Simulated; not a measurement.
# CsF6Bi, PBE: a self-consistent calculation at fixed positions

Program: an electronic-structure code (development build), plane waves with its own PAW datasets. The cell is strained, with displaced atoms. It was generated, and needn't be a real material.

## Input

Lengths are in Å, energies in eV and positions fractional. Keys for the starting density, mixing and convergence are left out.

```yaml
crystal:
  lattice:
    - [3.833623, 2.217865, 2.666163]
    - [-3.834132, 2.20288, 2.679332]
    - [-0.013231, -4.399747, 2.65531]
  atoms:
    - { symbol: Cs, position: [0.489243, 0.525321, 0.504795] }
    - { symbol: F, position: [0.747158, 0.788947, 0.095412] }
    - { symbol: F, position: [0.087007, 0.692295, 0.810165] }
    - { symbol: F, position: [0.792584, 0.071012, 0.721457] }
    - { symbol: F, position: [0.244631, 0.205049, 0.873211] }
    - { symbol: F, position: [0.87744, 0.282225, 0.206255] }
    - { symbol: F, position: [0.212918, 0.910138, 0.334712] }
    - { symbol: Bi, position: [0.994586, 0.998046, 0.996638] }
kpoints:
  mp_grid: { grid: [4, 4, 4], shift: [0.5, 0.0, 0.5] }
magnetization:
  spin_polarized: false
scf:
  occupations: { method: fermi_dirac, width: 0.0226 }
  lower_state_search: "off"
hamiltonian:
  pseudopotentials: { kind: paw }
  xc: pbe
basis:
  ecutwfc: 420
```

## Result

- Free energy: -22914.7573 eV per cell, -2864.3447 eV per atom (its zero depends on the PAW datasets)
- Energy extrapolated to zero smearing: -22914.7573 eV per cell
- Valence electrons: 66
- k-points at the start of the run: 32
- Spin: not polarised

Electrons near each atom are the smooth valence density's integral over a sphere (radii in Å: Cs 1.40, F 0.96, Bi 1.40). The spheres may overlap, only waves up to 11 Å⁻¹ are summed, and the values aren't ionic charges.

| Atom | Electrons |
|---|---|
| Cs 1 | 6.71 |
| F 2 | 6.91 |
| F 3 | 6.78 |
| F 4 | 6.89 |
| F 5 | 6.83 |
| F 6 | 6.76 |
| F 7 | 6.70 |
| Bi 8 | 14.89 |

Long-wave Fourier components of the smooth valence density, as the integral over the cell of the density times exp(-iG·r), in electrons:

| h k l | d, Å | Re | Im |
|---|---|---|---|
| 0 1 0 | 5.115 | 16.5 | 1.53 |
| 1 0 0 | 5.111 | 18.9 | 1.05 |
| 0 0 1 | 5.083 | 14.9 | 1.92 |
| 1 -1 0 | 3.834 | 12.6 | 1.17 |
| 1 0 -1 | 3.827 | 12.2 | 2.09 |
| 0 1 -1 | 3.814 | 9.67 | -1.05 |
| 1 1 0 | 3.430 | 13.6 | 0.69 |
| 0 1 1 | 3.428 | 12.0 | 0.14 |
| 1 0 1 | 3.416 | 18.3 | 4.37 |
| 1 -1 -1 | 3.068 | 13.2 | -1.04 |
| 1 1 -1 | 3.060 | 10.3 | 4.69 |
| 1 -1 1 | 3.053 | 9.25 | 3.00 |
| 1 1 1 | 2.667 | -18.2 | 0.10 |
| 0 2 0 | 2.558 | -3.22 | -1.54 |

This state isn't known to be the ground state.
